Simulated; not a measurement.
# AuMn, r2SCAN: a self-consistent calculation at fixed positions

Program: an electronic-structure code (development build), plane waves with its own PAW datasets. The cell is a crystal's, with a point defect. It was generated, and needn't be a real material.

## Input

Lengths are in Å, energies in eV and positions fractional. Keys for the starting density, mixing and convergence are left out.

```yaml
crystal:
  lattice:
    - [2.887474, 0.004438, 0.002789]
    - [0.004438, 2.899674, 0.003271]
    - [0.002789, 0.003271, 2.899029]
  atoms:
    - { symbol: Au, position: [0.520021, 0.491979, 0.501543] }
    - { symbol: Mn, position: [0.018235, 0.011609, 9.9e-05] }
kpoints:
  mp_grid: { grid: [6, 6, 6], shift: [0.5, 0.0, 0.0] }
magnetization:
  spin_polarized: false
scf:
  occupations: { method: fermi_dirac }
  lower_state_search: "off"
hamiltonian:
  pseudopotentials: { kind: paw }
  xc: r2scan
basis:
  ecutwfc: 500
```

## Result

- Free energy: -17065.1125 eV per cell, -8532.5563 eV per atom (its zero depends on the PAW datasets)
- Energy extrapolated to zero smearing: -17065.0690 eV per cell
- Valence electrons: 34
- k-points at the start of the run: 108
- Spin: not polarised

Electrons near each atom are the smooth valence density's integral over a sphere (radii in Å: Au 1.40, Mn 1.40). The spheres may overlap, only waves up to 11 Å⁻¹ are summed, and the values aren't ionic charges.

| Atom | Electrons |
|---|---|
| Au 1 | 18.50 |
| Mn 2 | 15.21 |

Long-wave Fourier components of the smooth valence density, as its integral over the cell times exp(-iG·r), in electrons:

| h k l | d, Å | Re | Im |
|---|---|---|---|
| 0 1 0 | 2.900 | -1.15 | -1.33 |
| 0 0 1 | 2.899 | -1.13 | 0.10 |
| 1 0 0 | 2.888 | -1.10 | 0.26 |
| 0 1 1 | 2.053 | 15.0 | -0.27 |
| 1 1 0 | 2.049 | 14.8 | -1.98 |
| 0 1 -1 | 2.048 | 14.9 | -0.11 |
| 1 0 1 | 2.048 | 14.8 | -1.87 |
| 1 0 -1 | 2.044 | 14.8 | -1.71 |
| 1 -1 0 | 2.043 | 14.8 | -1.59 |
| 1 1 1 | 1.676 | 1.04 | -0.71 |
| 1 1 -1 | 1.671 | 1.04 | -0.80 |
| 1 -1 -1 | 1.670 | 1.20 | 0.56 |
| 1 -1 1 | 1.670 | 1.22 | 0.65 |
| 0 2 0 | 1.450 | 8.31 | -0.37 |

This state isn't known to be the ground state.
